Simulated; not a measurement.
# NiTmC2, PBEsol: a self-consistent calculation at fixed positions

Program: an electronic-structure code (development build), plane waves with its own PAW datasets. The cell is a known structure type with other elements put in, at an estimated volume. It was generated, and needn't be a real material.

## Input

Lengths are in Å, energies in eV and positions fractional. Keys for the starting density, mixing and convergence are left out.

```yaml
crystal:
  lattice:
    - [-3.46681071, 0.0, 0.0]
    - [0.0, -2.20284862, 2.9531723]
    - [0.0, 2.20284862, 2.9531723]
  atoms:
    - { symbol: Ni, position: [0.5, 0.612, 0.612], spin: 2, spin_axis: [1.0, 0.0, 0.0] }
    - { symbol: Tm, position: [0.0, 0.0, 0.0], spin: 2, spin_axis: [1.0, 0.0, 0.0] }
    - { symbol: C, position: [0.5, 0.149, 0.455] }
    - { symbol: C, position: [0.5, 0.455, 0.149] }
kpoints:
  mp_grid: { grid: [5, 5, 5], shift: [0.5, 0.0, 0.0] }
magnetization:
  noncollinear: true
  spin_orbit: false
  spin_spiral: { q: [0.0, 0.0, 0.0] }
scf:
  occupations: { method: gaussian, width: 0.1601 }
hamiltonian:
  pseudopotentials: { kind: paw }
  xc: pbesol
basis:
  ecutwfc: 420
```

## Result

- Free energy: -19095.1407 eV per cell, -4773.7852 eV per atom (its zero depends on the PAW datasets)
- Energy extrapolated to zero smearing: -19095.0811 eV per cell
- Valence electrons: 49
- k-points at the start of the run: 27
- Spin: spinor wavefunctions

Electrons near each atom are the smooth valence density's integral over a sphere (radii in Å: Ni 1.38, Tm 1.40, C 1.06). The spheres may overlap, only waves up to 11 Å⁻¹ are summed, and the values aren't ionic charges. The spin moments are the program's own, under a smooth weight round each atom that overlaps its neighbours', so an atom can show some of a neighbour's spin and they needn't add up to the total. Each is in the spiral's frame at its atom.

| Atom | Electrons | Spin moment (x, y, z), μB |
|---|---|---|
| Ni 1 | 18.67 | 0.04, 0.00, 0.00 |
| Tm 2 | 21.01 | 1.38, 0.00, 0.00 |
| C 3 | 4.33 | 0.01, 0.00, 0.00 |
| C 4 | 4.33 | 0.01, 0.00, 0.00 |

Long-wave Fourier components of the smooth valence density, as its integral over the cell times exp(-iG·r), in electrons:

| h k l | d, Å | Re | Im |
|---|---|---|---|
| 0 0 1 | 3.531 | 5.07 | 6.54 |
| 0 1 0 | 3.531 | 5.07 | 6.54 |
| 1 0 0 | 3.467 | -2.81 | 0.00 |
| 0 1 1 | 2.953 | 14.1 | -10.6 |
| 1 0 1 | 2.474 | 23.8 | -5.91 |
| 1 0 -1 | 2.474 | 23.8 | 5.91 |
| 1 1 0 | 2.474 | 23.8 | -5.91 |
| 1 -1 0 | 2.474 | 23.8 | 5.91 |
| 1 1 1 | 2.248 | 13.5 | 9.38 |
| 1 -1 -1 | 2.248 | 13.5 | -9.38 |
| 0 1 -1 | 2.203 | 22.8 | 0.00 |
| 1 1 -1 | 1.859 | 1.66 | 0.00 |
| 1 -1 1 | 1.859 | 1.66 | 0.00 |
| 0 1 2 | 1.798 | 16.0 | 8.73 |

This state isn't known to be the ground state. An open f shell has many self-consistent states, and a run often ends in a higher one.
